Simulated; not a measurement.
# Fe4As4S4, r2SCAN: a self-consistent calculation at fixed positions

Program: an electronic-structure code (development build), plane waves with its own PAW datasets. The cell is strained, with displaced atoms. It was generated, and needn't be a real material.

## Input

Lengths are in Å, energies in eV and positions fractional. Keys for the starting density, mixing and convergence are left out.

```yaml
crystal:
  lattice:
    - [5.857331, -0.057634, -0.01576]
    - [-0.056942, 5.633058, -0.160054]
    - [-2.251252, -0.128969, 5.261942]
  atoms:
    - { symbol: Fe, position: [0.271026, 0.002866, 0.28622] }
    - { symbol: Fe, position: [0.729883, 0.007658, 0.718959] }
    - { symbol: Fe, position: [0.267581, 0.504919, 0.784544] }
    - { symbol: Fe, position: [0.722824, 0.493498, 0.208974] }
    - { symbol: As, position: [0.151009, 0.370893, 0.359638] }
    - { symbol: As, position: [0.834369, 0.633701, 0.633252] }
    - { symbol: As, position: [0.147131, 0.132302, 0.851572] }
    - { symbol: As, position: [0.846136, 0.866772, 0.131669] }
    - { symbol: S, position: [0.339525, 0.621118, 0.178179] }
    - { symbol: S, position: [0.655222, 0.370692, 0.822693] }
    - { symbol: S, position: [0.346651, 0.872141, 0.677404] }
    - { symbol: S, position: [0.659539, 0.121179, 0.321561] }
kpoints:
  mp_grid: { grid: [4, 3, 4], shift: [0.0, 0.0, 0.0] }
magnetization:
  spin_polarized: false
scf:
  occupations: { method: fermi_dirac }
  lower_state_search: "off"
hamiltonian:
  pseudopotentials: { kind: paw }
  xc: r2scan
basis:
  ecutwfc: 500
```

## Result

- Free energy: -41028.5199 eV per cell, -3419.0433 eV per atom (its zero depends on the PAW datasets)
- Energy extrapolated to zero smearing: -41028.4821 eV per cell
- Valence electrons: 148
- k-points at the start of the run: 26
- Spin: not polarised

Electrons near each atom are the smooth valence density's integral over a sphere (radii in Å: Fe 1.40, As 1.40, S 1.32). The spheres may overlap, only waves up to 11 Å⁻¹ are summed, and the values aren't ionic charges.

| Atom | Electrons |
|---|---|
| Fe 1 | 16.34 |
| Fe 2 | 16.50 |
| Fe 3 | 16.41 |
| Fe 4 | 16.43 |
| As 5 | 14.38 |
| As 6 | 14.32 |
| As 7 | 14.34 |
| As 8 | 14.35 |
| S 9 | 5.60 |
| S 10 | 5.63 |
| S 11 | 5.57 |
| S 12 | 5.57 |

Long-wave Fourier components of the smooth valence density, as its integral over the cell times exp(-iG·r), in electrons:

| h k l | d, Å | Re | Im |
|---|---|---|---|
| 0 1 0 | 5.625 | -0.13 | -0.83 |
| 1 0 0 | 5.376 | 11.6 | 0.87 |
| 0 0 1 | 5.249 | 0.33 | 0.69 |
| 1 0 -1 | 4.835 | 0.79 | 0.65 |
| 1 -1 0 | 3.968 | 19.2 | 1.03 |
| 0 1 -1 | 3.952 | 4.35 | -0.67 |
| 1 1 0 | 3.809 | -17.5 | -0.27 |
| 0 1 1 | 3.733 | 3.98 | 1.20 |
| 1 1 -1 | 3.696 | 37.6 | 0.64 |
| 1 -1 -1 | 3.638 | 37.8 | 0.09 |
| 1 0 1 | 3.178 | -0.22 | 1.51 |
| 2 0 -1 | 2.905 | 0.38 | 1.15 |
| 1 0 -2 | 2.845 | -39.5 | 1.30 |
| 1 -1 1 | 2.839 | -10.5 | 0.49 |

This state isn't known to be the ground state.
